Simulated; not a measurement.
# B2Ga4, PBEsol: a self-consistent calculation at fixed positions

Program: an electronic-structure code (development build), plane waves with its own PAW datasets. The cell is a known structure type with other elements put in, at an estimated volume, with no exact symmetry. It was generated, and needn't be a real material.

## Input

Lengths are in Å, energies in eV and positions fractional. Keys for the starting density, mixing and convergence are left out.

```yaml
crystal:
  lattice:
    - [4.18107201, 0.08185638, 0.05982115]
    - [-2.01964574, 3.54185555, -0.08407071]
    - [0.09617226, -0.10053932, 6.69443286]
  atoms:
    - { symbol: B, position: [0.932318, 0.006886, 0.259898] }
    - { symbol: B, position: [0.983661, 0.986282, 0.731018] }
    - { symbol: Ga, position: [0.319288, 0.614519, 0.429367] }
    - { symbol: Ga, position: [0.657664, 0.434208, 0.983071] }
    - { symbol: Ga, position: [0.287278, 0.636838, 0.046051] }
    - { symbol: Ga, position: [0.655491, 0.338804, 0.557344] }
kpoints:
  mp_grid: { grid: [5, 5, 3], shift: [0.5, 0.0, 0.5] }
magnetization:
  spin_polarized: false
scf:
  occupations: { method: fermi_dirac, width: 0.0302 }
  lower_state_search: "off"
hamiltonian:
  pseudopotentials: { kind: paw }
  xc: pbesol
basis:
  ecutwfc: 420
```

## Result

- Free energy: -15270.6933 eV per cell, -2545.1155 eV per atom (its zero depends on the PAW datasets)
- Energy extrapolated to zero smearing: -15270.6898 eV per cell
- Valence electrons: 58
- k-points at the start of the run: 38
- Spin: not polarised

Electrons near each atom are the smooth valence density's integral over a sphere (radii in Å: B 1.15, Ga 1.40). The spheres may overlap, only waves up to 11 Å⁻¹ are summed, and the values aren't ionic charges.

| Atom | Electrons |
|---|---|
| B 1 | 2.15 |
| B 2 | 2.07 |
| Ga 3 | 12.08 |
| Ga 4 | 12.19 |
| Ga 5 | 12.26 |
| Ga 6 | 12.00 |

Long-wave Fourier components of the smooth valence density, as its integral over the cell times exp(-iG·r), in electrons:

| h k l | d, Å | Re | Im |
|---|---|---|---|
| 0 0 1 | 6.690 | 0.90 | -3.05 |
| 1 0 0 | 3.672 | -14.4 | -1.30 |
| 0 1 0 | 3.579 | -25.0 | 1.73 |
| 1 -1 0 | 3.547 | -7.81 | -0.49 |
| 0 0 2 | 3.345 | 27.7 | -2.27 |
| 1 0 1 | 3.233 | -8.37 | -0.57 |
| 1 0 -1 | 3.206 | 10.4 | -0.61 |
| 0 1 -1 | 3.198 | -11.3 | 2.84 |
| 1 -1 1 | 3.187 | 12.6 | -0.42 |
| 0 1 1 | 3.116 | 3.98 | 6.92 |
| 1 -1 -1 | 3.082 | -8.40 | -3.60 |
| 1 0 2 | 2.486 | -8.64 | 0.36 |
| 1 -1 2 | 2.484 | -13.6 | -0.17 |
| 0 1 -2 | 2.483 | -15.7 | 0.77 |

This state isn't known to be the ground state.
